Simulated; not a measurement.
# La2Se6Yb2, PBE: a self-consistent calculation at fixed positions

Program: an electronic-structure code (development build), plane waves with its own PAW datasets. The cell matches entry 1532898 of the Crystallography Open Database, at 0.973 times its volume per atom.

## Input

Lengths are in Å, energies in eV and positions fractional. Keys for the starting density, mixing and convergence are left out.

```yaml
crystal:
  lattice:
    - [4.025172, 0.0, 0.0]
    - [2.012586, -6.48828, 0.0]
    - [0.0, 0.0, -9.84292]
  atoms:
    - { symbol: La, position: [0.74759, 0.50482, 0.75] }
    - { symbol: La, position: [0.25241, 0.49518, 0.25] }
    - { symbol: Se, position: [0.0831, 0.8338, 0.75] }
    - { symbol: Se, position: [0.9169, 0.1662, 0.25] }
    - { symbol: Yb, position: [0.0, 0.0, 0.0] }
    - { symbol: Yb, position: [0.0, 0.0, 0.5] }
    - { symbol: Se, position: [0.35719, 0.28562, 0.9393] }
    - { symbol: Se, position: [0.64281, 0.71438, 0.4393] }
    - { symbol: Se, position: [0.64281, 0.71438, 0.0607] }
    - { symbol: Se, position: [0.35719, 0.28562, 0.5607] }
kpoints:
  mp_grid: { grid: [5, 3, 2], shift: [0.5, 0.0, 0.0] }
magnetization:
  spin_polarized: false
scf:
  occupations: { method: fermi_dirac }
  lower_state_search: "off"
hamiltonian:
  pseudopotentials: { kind: paw }
  xc: pbe
basis:
  ecutwfc: 420
```

## Result

- Free energy: -72922.4249 eV per cell, -7292.2425 eV per atom (its zero depends on the PAW datasets)
- Energy extrapolated to zero smearing: -72922.2213 eV per cell
- Valence electrons: 166
- k-points at the start of the run: 16
- Spin: not polarised

Electrons near each atom are the smooth valence density's integral over a sphere (radii in Å: La 1.40, Se 1.40, Yb 1.40). The spheres may overlap, only waves up to 11 Å⁻¹ are summed, and the values aren't ionic charges.

| Atom | Electrons |
|---|---|
| La 1 | 8.16 |
| La 2 | 8.16 |
| Se 3 | 15.18 |
| Se 4 | 15.18 |
| Yb 5 | 22.11 |
| Yb 6 | 22.11 |
| Se 7 | 15.10 |
| Se 8 | 15.10 |
| Se 9 | 15.10 |
| Se 10 | 15.10 |

Long-wave Fourier components of the smooth valence density, as its integral over the cell times exp(-iG·r), in electrons:

| h k l | d, Å | Re | Im |
|---|---|---|---|
| 0 1 0 | 6.488 | 28.1 | 0.00 |
| 0 1 1 | 5.417 | -4.43 | 0.00 |
| 0 1 -1 | 5.417 | 4.43 | 0.00 |
| 0 0 2 | 4.921 | 38.4 | 0.00 |
| 0 1 2 | 3.921 | 28.1 | 0.00 |
| 0 1 -2 | 3.921 | 28.1 | 0.00 |
| 1 0 0 | 3.845 | 27.3 | 0.00 |
| 1 1 0 | 3.845 | 27.3 | 0.00 |
| 1 0 1 | 3.581 | 15.9 | 0.00 |
| 1 0 -1 | 3.581 | -15.9 | 0.00 |
| 1 1 1 | 3.581 | -15.9 | 0.00 |
| 1 1 -1 | 3.581 | 15.9 | 0.00 |
| 0 2 0 | 3.244 | -9.47 | 0.00 |
| 0 2 1 | 3.081 | -26.0 | 0.00 |

This state isn't known to be the ground state.
